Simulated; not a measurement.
# Fe2Nb2O8, PBE +U: a self-consistent calculation at fixed positions

Program: an electronic-structure code (development build), plane waves with its own PAW datasets. The cell matches entry 2002235 of the Crystallography Open Database, at 1.023 times its volume per atom.

## Input

Lengths are in Å, energies in eV and positions fractional. Keys for the starting density, mixing and convergence are left out.

```yaml
crystal:
  lattice:
    - [5.03056203, 0.0, 0.0]
    - [0.0, 5.65031276, 0.0]
    - [-0.00489754, 0.0, 4.67281974]
  atoms:
    - { symbol: Fe, position: [0.25, 0.6687, 0.5] }
    - { symbol: Fe, position: [0.75, 0.3313, 0.5] }
    - { symbol: Nb, position: [0.25, 0.1824, 0.0] }
    - { symbol: Nb, position: [0.75, 0.8176, 0.0] }
    - { symbol: O, position: [0.919, 0.116, 0.767] }
    - { symbol: O, position: [0.581, 0.116, 0.233] }
    - { symbol: O, position: [0.081, 0.884, 0.233] }
    - { symbol: O, position: [0.419, 0.884, 0.767] }
    - { symbol: O, position: [0.418, 0.384, 0.738] }
    - { symbol: O, position: [0.082, 0.384, 0.262] }
    - { symbol: O, position: [0.582, 0.616, 0.262] }
    - { symbol: O, position: [0.918, 0.616, 0.738] }
  symmetry: { detect: false, time_reversal: true }
kpoints:
  mp_grid: { grid: [4, 3, 4], shift: [0.0, 0.5, 0.5] }
magnetization:
  spin_polarized: true
scf:
  occupations: { method: fermi_dirac, width: 0.0989 }
  lower_state_search: "off"
hamiltonian:
  pseudopotentials: { kind: paw }
  xc: pbe
  hubbard:
    projectors: atomic
    sites:
      - { species: Fe, l: d, u_eff: 4.12 }
      - { species: Nb, l: d, u_eff: 2.27 }
total_charge: -1
basis:
  ecutwfc: 420
```

## Result

- Free energy: -22589.2037 eV per cell, -1882.4336 eV per atom (its zero depends on the PAW datasets)
- Energy extrapolated to zero smearing: -22589.1970 eV per cell
- Valence electrons: 107
- k-points at the start of the run: 24
- Spin: collinear
- Total spin moment of the cell: about 1.0 μB

Electrons near each atom are the smooth valence density's integral over a sphere (radii in Å: Fe 1.40, Nb 1.40, O 0.95). The spheres may overlap, only waves up to 11 Å⁻¹ are summed, and the values aren't ionic charges. The spin moments are the program's own, from other spheres that don't overlap.

| Atom | Electrons | Spin moment, μB |
|---|---|---|
| Fe 1 | 15.97 | -3.21 |
| Fe 2 | 15.77 | 3.78 |
| Nb 3 | 12.10 | -0.01 |
| Nb 4 | 12.12 | -0.03 |
| O 5 | 5.78 | 0.11 |
| O 6 | 5.78 | 0.11 |
| O 7 | 5.78 | -0.01 |
| O 8 | 5.78 | -0.01 |
| O 9 | 5.79 | 0.07 |
| O 10 | 5.79 | 0.07 |
| O 11 | 5.79 | 0.06 |
| O 12 | 5.79 | 0.06 |

Long-wave Fourier components of the smooth valence density, as its integral over the cell times exp(-iG·r), in electrons:

| h k l | d, Å | Re | Im |
|---|---|---|---|
| 0 1 0 | 5.650 | -5.24 | 0.15 |
| 1 0 0 | 5.031 | 0.00 | -0.14 |
| 0 0 1 | 4.673 | -7.42 | 0.00 |
| 1 1 0 | 3.757 | 6.85 | 0.05 |
| 1 -1 0 | 3.757 | -6.85 | 0.05 |
| 0 1 1 | 3.601 | 21.1 | -0.15 |
| 0 1 -1 | 3.601 | 21.1 | -0.15 |
| 1 0 -1 | 3.425 | 0.00 | 0.18 |
| 1 0 1 | 3.422 | 0.00 | 0.23 |
| 1 1 -1 | 2.929 | -30.0 | -0.04 |
| 1 -1 -1 | 2.929 | 30.0 | -0.04 |
| 1 1 1 | 2.927 | -30.1 | -0.14 |
| 1 -1 1 | 2.927 | 30.1 | -0.14 |
| 0 2 0 | 2.825 | -15.7 | -0.07 |

This state isn't known to be the ground state.
